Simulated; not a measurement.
# Se4As4I4, a composed functional: a self-consistent calculation at fixed positions

Program: an electronic-structure code (development build), plane waves with its own PAW datasets. The cell is a crystal's, with a point defect. It was generated, and needn't be a real material.

## Input

Lengths are in Å, energies in eV and positions fractional. Keys for the starting density, mixing and convergence are left out.

```yaml
crystal:
  lattice:
    - [9.071143, -0.092324, 0.139516]
    - [-0.043755, 4.117572, -0.018712]
    - [-0.523129, -0.036674, 9.706088]
  atoms:
    - { symbol: Se, position: [0.096161, 0.035956, 0.164982] }
    - { symbol: As, position: [0.40459, 0.550382, 0.316305] }
    - { symbol: Se, position: [0.912043, 0.955912, 0.813399] }
    - { symbol: Se, position: [0.59618, 0.488776, 0.669614] }
    - { symbol: I, position: [0.254302, 0.477311, 0.913792] }
    - { symbol: I, position: [0.226987, 0.992994, 0.566135] }
    - { symbol: I, position: [0.739822, 0.49543, 0.076729] }
    - { symbol: I, position: [0.776935, 0.990012, 0.433637] }
    - { symbol: Se, position: [0.351659, 0.146378, 0.147707] }
    - { symbol: As, position: [0.151277, 0.671802, 0.365108] }
    - { symbol: As, position: [0.650372, 0.843664, 0.879881] }
    - { symbol: As, position: [0.877871, 0.375127, 0.629962] }
kpoints:
  mp_grid: { grid: [2, 5, 2], shift: [0.5, 0.0, 0.0] }
magnetization:
  spin_polarized: false
scf:
  occupations: { method: gaussian, width: 0.0277 }
  lower_state_search: "off"
hamiltonian:
  pseudopotentials: { kind: paw }
  xc:
    exchange: { pbe: { weight: 1.0, kappa: 1.241, mu: 0.1877 } }
    correlation: lda
basis:
  ecutwfc: 420
```

## Result

- Free energy: -71693.0381 eV per cell, -5974.4198 eV per atom (its zero depends on the PAW datasets)
- Energy extrapolated to zero smearing: -71693.0381 eV per cell
- Valence electrons: 192
- k-points at the start of the run: 10
- Spin: not polarised

Electrons near each atom are the smooth valence density's integral over a sphere (radii in Å: Se 1.40, As 1.40, I 1.40). The spheres may overlap, only waves up to 11 Å⁻¹ are summed, and the values aren't ionic charges.

| Atom | Electrons |
|---|---|
| Se 1 | 14.98 |
| As 2 | 14.02 |
| Se 3 | 14.97 |
| Se 4 | 14.90 |
| I 5 | 15.10 |
| I 6 | 15.18 |
| I 7 | 15.16 |
| I 8 | 15.15 |
| Se 9 | 15.01 |
| As 10 | 14.11 |
| As 11 | 13.89 |
| As 12 | 13.81 |

Long-wave Fourier components of the smooth valence density, as the integral over the cell of the density times exp(-iG·r), in electrons:

| h k l | d, Å | Re | Im |
|---|---|---|---|
| 0 0 1 | 9.713 | -0.51 | -0.63 |
| 1 0 0 | 9.064 | 5.83 | -2.50 |
| 1 0 -1 | 6.758 | 26.7 | -3.50 |
| 1 0 1 | 6.503 | -40.5 | 3.63 |
| 0 0 2 | 4.856 | -4.47 | -3.79 |
| 2 0 0 | 4.532 | -42.7 | -0.29 |
| 1 0 -2 | 4.351 | 0.46 | 5.21 |
| 1 0 2 | 4.213 | 3.43 | 4.45 |
| 2 0 -1 | 4.169 | -4.25 | -7.51 |
| 0 1 0 | 4.117 | 1.09 | 4.40 |
| 2 0 1 | 4.048 | 0.19 | 1.06 |
| 0 1 -1 | 3.802 | -2.13 | -0.01 |
| 0 1 1 | 3.779 | -5.14 | -8.38 |
| 1 -1 0 | 3.779 | 30.9 | -2.58 |

This state isn't known to be the ground state.
